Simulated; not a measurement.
# Ag2C4Te8, PBE: a self-consistent calculation at fixed positions

Program: an electronic-structure code (development build), plane waves with its own PAW datasets. The cell is a known structure type with other elements put in, at an estimated volume. It was generated, and needn't be a real material.

## Input

Lengths are in Å, energies in eV and positions fractional. Keys for the starting density, mixing and convergence are left out.

```yaml
crystal:
  lattice:
    - [0.0, 5.502008, 5.502008]
    - [5.502008, 0.0, 5.502008]
    - [5.502008, 5.502008, 0.0]
  atoms:
    - { symbol: Ag, position: [0.125, 0.125, 0.125] }
    - { symbol: Ag, position: [0.875, 0.875, 0.875] }
    - { symbol: C, position: [0.5, 0.5, 0.5] }
    - { symbol: C, position: [0.0, 0.5, 0.5] }
    - { symbol: C, position: [0.5, 0.5, 0.0] }
    - { symbol: C, position: [0.5, 0.0, 0.5] }
    - { symbol: Te, position: [0.262, 0.262, 0.262] }
    - { symbol: Te, position: [0.286, 0.738, 0.738] }
    - { symbol: Te, position: [0.262, 0.262, 0.714] }
    - { symbol: Te, position: [0.738, 0.286, 0.738] }
    - { symbol: Te, position: [0.714, 0.262, 0.262] }
    - { symbol: Te, position: [0.738, 0.738, 0.738] }
    - { symbol: Te, position: [0.262, 0.714, 0.262] }
    - { symbol: Te, position: [0.738, 0.738, 0.286] }
kpoints:
  mp_grid: { grid: [3, 3, 3], shift: [0.0, 0.0, 0.0] }
magnetization:
  spin_polarized: false
scf:
  occupations: { method: gaussian, width: 0.0333 }
  lower_state_search: "off"
hamiltonian:
  pseudopotentials: { kind: paw }
  xc: pbe
basis:
  ecutwfc: 420
```

## Result

- Free energy: -72004.8876 eV per cell, -5143.2063 eV per atom (its zero depends on the PAW datasets)
- Energy extrapolated to zero smearing: -72004.8848 eV per cell
- Valence electrons: 182
- k-points at the start of the run: 4
- Spin: not polarised

Electrons near each atom are the smooth valence density's integral over a sphere (radii in Å: Ag 1.40, C 1.06, Te 1.40). The spheres may overlap, only waves up to 11 Å⁻¹ are summed, and the values aren't ionic charges.

| Atom | Electrons |
|---|---|
| Ag 1 | 18.27 |
| Ag 2 | 18.27 |
| C 3 | 3.23 |
| C 4 | 3.23 |
| C 5 | 3.23 |
| C 6 | 3.23 |
| Te 7 | 13.96 |
| Te 8 | 13.96 |
| Te 9 | 13.96 |
| Te 10 | 13.96 |
| Te 11 | 13.96 |
| Te 12 | 13.96 |
| Te 13 | 13.96 |
| Te 14 | 13.96 |

Long-wave Fourier components of the smooth valence density, as its integral over the cell times exp(-iG·r), in electrons:

| h k l | d, Å | Re | Im |
|---|---|---|---|
| 0 0 1 | 6.353 | 4.76 | 0.00 |
| 0 1 0 | 6.353 | 4.76 | 0.00 |
| 1 0 0 | 6.353 | 4.76 | 0.00 |
| 1 1 1 | 6.353 | -4.76 | 0.00 |
| 0 1 -1 | 3.890 | 31.3 | 0.00 |
| 1 0 -1 | 3.890 | 31.3 | 0.00 |
| 1 1 2 | 3.890 | -31.3 | 0.00 |
| 1 -1 0 | 3.890 | 31.3 | 0.00 |
| 1 2 1 | 3.890 | -31.3 | 0.00 |
| 2 1 1 | 3.890 | -31.3 | 0.00 |
| 1 1 -1 | 3.318 | 20.9 | 0.00 |
| 1 2 0 | 3.318 | -20.9 | 0.00 |
| 2 1 0 | 3.318 | -20.9 | 0.00 |
| 2 2 1 | 3.318 | -20.9 | 0.00 |

This state isn't known to be the ground state.
